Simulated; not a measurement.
# Br2Fe, a composed functional: a self-consistent calculation at fixed positions

Program: an electronic-structure code (development build), plane waves with its own PAW datasets. The cell is a crystal's, with a point defect. It was generated, and needn't be a real material.

## Input

Lengths are in Å, energies in eV and positions fractional. Keys for the starting density, mixing and convergence are left out.

```yaml
crystal:
  lattice:
    - [3.70567, -0.159638, 0.033416]
    - [-1.991085, 3.421735, -0.042314]
    - [0.054148, -0.047912, 6.333039]
  atoms:
    - { symbol: Br, position: [0.034744, 0.999828, 0.982504] }
    - { symbol: Fe, position: [0.324134, 0.675325, 0.245817] }
    - { symbol: Br, position: [0.684728, 0.344447, 0.764256] }
kpoints:
  mp_grid: { grid: [6, 5, 3], shift: [0.5, 0.5, 0.0] }
magnetization:
  spin_polarized: false
scf:
  occupations: { method: fermi_dirac }
  lower_state_search: "off"
hamiltonian:
  pseudopotentials: { kind: paw }
  xc: { exchange: b88, correlation: lyp }
basis:
  ecutwfc: 420
```

## Result

- Free energy: -10072.5036 eV per cell, -3357.5012 eV per atom (its zero depends on the PAW datasets)
- Energy extrapolated to zero smearing: -10072.3938 eV per cell
- Valence electrons: 30
- k-points at the start of the run: 45
- Spin: not polarised

Electrons near each atom are the smooth valence density's integral over a sphere (radii in Å: Br 1.40, Fe 1.40). The spheres may overlap, only waves up to 11 Å⁻¹ are summed, and the values aren't ionic charges.

| Atom | Electrons |
|---|---|
| Br 1 | 6.15 |
| Fe 2 | 14.94 |
| Br 3 | 6.18 |

Long-wave Fourier components of the smooth valence density, as the integral over the cell of the density times exp(-iG·r), in electrons:

| h k l | d, Å | Re | Im |
|---|---|---|---|
| 0 0 1 | 6.332 | 6.54 | -8.26 |
| 1 -1 0 | 3.354 | -5.74 | 6.12 |
| 0 1 0 | 3.333 | -4.02 | 7.91 |
| 0 0 2 | 3.166 | -11.9 | 0.26 |
| 1 0 0 | 3.123 | -3.53 | -8.21 |
| 1 -1 1 | 2.991 | 13.9 | 5.01 |
| 0 1 -1 | 2.966 | -10.0 | -3.68 |
| 1 -1 -1 | 2.937 | -9.18 | -5.94 |
| 0 1 1 | 2.932 | 14.7 | 3.94 |
| 1 0 1 | 2.809 | -9.92 | 3.51 |
| 1 0 -1 | 2.792 | 14.1 | -4.76 |
| 1 -1 2 | 2.328 | 8.69 | -6.40 |
| 0 1 -2 | 2.312 | 5.86 | -7.80 |
| 0 1 2 | 2.279 | 7.16 | -6.95 |

This state isn't known to be the ground state. Spin polarisation was switched off, and a magnetic state may lie much lower.
